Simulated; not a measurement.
# Nb2O4Sr2Eu2, PBE: a self-consistent calculation at fixed positions

Program: an electronic-structure code (development build), plane waves with its own PAW datasets. The cell is a known structure type with other elements put in, then strained and with its atoms displaced. It was generated, and needn't be a real material.

## Input

Lengths are in Å, energies in eV and positions fractional. Keys for the starting density, mixing and convergence are left out.

```yaml
crystal:
  lattice:
    - [5.430577, 0.001889, 0.004801]
    - [2.713111, -6.266842, 0.001878]
    - [-0.00469, -0.000443, -5.313947]
  atoms:
    - { symbol: Nb, position: [0.748285, 0.506841, 0.740638] }
    - { symbol: Nb, position: [0.251227, 0.477978, 0.25187] }
    - { symbol: O, position: [0.275341, 0.97067, 0.014271] }
    - { symbol: O, position: [0.752008, 0.990488, 0.503966] }
    - { symbol: O, position: [0.73442, 0.988691, 0.98341] }
    - { symbol: O, position: [0.253229, 0.996986, 0.512139] }
    - { symbol: Sr, position: [0.414717, 0.176888, 0.752824] }
    - { symbol: Sr, position: [0.590107, 0.825208, 0.256024] }
    - { symbol: Eu, position: [0.091875, 0.833512, 0.733255] }
    - { symbol: Eu, position: [0.909156, 0.159079, 0.252322] }
kpoints:
  mp_grid: { grid: [4, 3, 4], shift: [0.5, 0.0, 0.0] }
magnetization:
  spin_polarized: false
scf:
  occupations: { method: fermi_dirac }
  lower_state_search: "off"
hamiltonian:
  pseudopotentials: { kind: paw }
  xc: pbe
basis:
  ecutwfc: 420
```

## Result

- Free energy: -35981.6910 eV per cell, -3598.1691 eV per atom (its zero depends on the PAW datasets)
- Energy extrapolated to zero smearing: -35981.0034 eV per cell
- Valence electrons: 104
- k-points at the start of the run: 24
- Spin: not polarised

Electrons near each atom are the smooth valence density's integral over a sphere (radii in Å: Nb 1.40, O 0.95, Sr 1.40, Eu 1.40). The spheres may overlap, only waves up to 11 Å⁻¹ are summed, and the values aren't ionic charges.

| Atom | Electrons |
|---|---|
| Nb 1 | 11.01 |
| Nb 2 | 11.02 |
| O 3 | 5.74 |
| O 4 | 5.80 |
| O 5 | 5.75 |
| O 6 | 5.79 |
| Sr 7 | 8.61 |
| Sr 8 | 8.75 |
| Eu 9 | 15.23 |
| Eu 10 | 15.04 |

Long-wave Fourier components of the smooth valence density, as its integral over the cell times exp(-iG·r), in electrons:

| h k l | d, Å | Re | Im |
|---|---|---|---|
| 0 1 0 | 6.268 | 23.2 | 1.16 |
| 0 0 1 | 5.314 | -2.55 | 0.54 |
| 1 0 0 | 4.984 | 8.40 | 0.17 |
| 1 1 0 | 4.982 | 9.01 | 0.59 |
| 0 1 1 | 4.054 | -10.9 | -0.41 |
| 0 1 -1 | 4.053 | 10.4 | -0.35 |
| 1 0 -1 | 3.639 | -3.78 | 0.19 |
| 1 1 -1 | 3.637 | -1.00 | -0.60 |
| 1 0 1 | 3.632 | -0.75 | -0.13 |
| 1 1 1 | 3.632 | -2.10 | 0.59 |
| 1 -1 0 | 3.313 | 0.14 | 0.22 |
| 1 2 0 | 3.311 | 4.87 | 0.23 |
| 0 2 0 | 3.134 | 17.3 | 4.13 |
| 1 -1 -1 | 2.813 | -40.3 | 2.14 |

This state isn't known to be the ground state.
